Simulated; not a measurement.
# PbBSc3Pr2Na2As2, r2SCAN: a self-consistent calculation at fixed positions

Program: an electronic-structure code (development build), plane waves with its own PAW datasets. The cell is a stack of two films. It was generated, and needn't be a real material.

## Input

Lengths are in Å, energies in eV and positions fractional. Keys for the starting density, mixing and convergence are left out.

```yaml
crystal:
  lattice:
    - [4.572118, -0.016261, -0.009671]
    - [0.016261, -4.579373, 0.019564]
    - [-0.027377, -0.055384, 12.981578]
  atoms:
    - { symbol: Pb, position: [0.531859, 0.001461, 0.282378] }
    - { symbol: B, position: [0.032389, 0.491731, 0.09573] }
    - { symbol: Sc, position: [0.515725, 0.509433, 0.08978] }
    - { symbol: Sc, position: [0.01621, 0.533713, 0.266204] }
    - { symbol: Sc, position: [0.021991, 0.00853, 0.097164] }
    - { symbol: Pr, position: [0.919284, 0.662308, 0.902394] }
    - { symbol: Pr, position: [0.889239, 0.161086, 0.62299] }
    - { symbol: Na, position: [0.412555, 0.171877, 0.799609] }
    - { symbol: Na, position: [0.45569, 0.685678, 0.516831] }
    - { symbol: As, position: [0.912548, 0.699736, 0.423328] }
    - { symbol: As, position: [0.442652, 0.687956, 0.712369] }
kpoints:
  mp_grid: { grid: [4, 4, 2], shift: [0.0, 0.0, 0.0] }
magnetization:
  spin_polarized: false
scf:
  occupations: { method: fermi_dirac, width: 0.019 }
  lower_state_search: standard
hamiltonian:
  pseudopotentials: { kind: paw }
  xc: r2scan
basis:
  ecutwfc: 500
```

## Result

- Free energy: -45101.2134 eV per cell, -4100.1103 eV per atom (its zero depends on the PAW datasets)
- Energy extrapolated to zero smearing: -45101.1794 eV per cell
- Valence electrons: 124
- k-points at the start of the run: 20
- Spin: not polarised

Electrons near each atom are the smooth valence density's integral over a sphere (radii in Å: Pb 1.40, B 1.15, Sc 1.40, Pr 1.40, Na 1.40, As 1.40). The spheres may overlap, only waves up to 11 Å⁻¹ are summed, and the values aren't ionic charges.

| Atom | Electrons |
|---|---|
| Pb 1 | 12.11 |
| B 2 | 3.02 |
| Sc 3 | 9.63 |
| Sc 4 | 9.84 |
| Sc 5 | 9.66 |
| Pr 6 | 10.41 |
| Pr 7 | 10.32 |
| Na 8 | 8.55 |
| Na 9 | 8.61 |
| As 10 | 14.33 |
| As 11 | 14.14 |

Long-wave Fourier components of the smooth valence density, as its integral over the cell times exp(-iG·r), in electrons:

| h k l | d, Å | Re | Im |
|---|---|---|---|
| 0 0 1 | 12.981 | -4.94 | -4.73 |
| 0 0 2 | 6.491 | -11.3 | -5.80 |
| 0 1 0 | 4.579 | -8.06 | 25.5 |
| 1 0 0 | 4.572 | -0.37 | 6.25 |
| 0 1 1 | 4.330 | 0.95 | -11.6 |
| 0 0 3 | 4.327 | 1.35 | -11.8 |
| 1 0 -1 | 4.318 | -2.96 | 8.96 |
| 0 1 -1 | 4.307 | -3.79 | -11.3 |
| 1 0 1 | 4.307 | 8.62 | -19.5 |
| 0 1 2 | 3.757 | -18.7 | 7.04 |
| 1 0 -2 | 3.745 | 21.8 | 1.25 |
| 1 0 2 | 3.730 | 11.9 | 15.5 |
| 0 1 -2 | 3.727 | 3.58 | 10.9 |
| 1 1 0 | 3.247 | -4.85 | 0.07 |

This state isn't known to be the ground state.
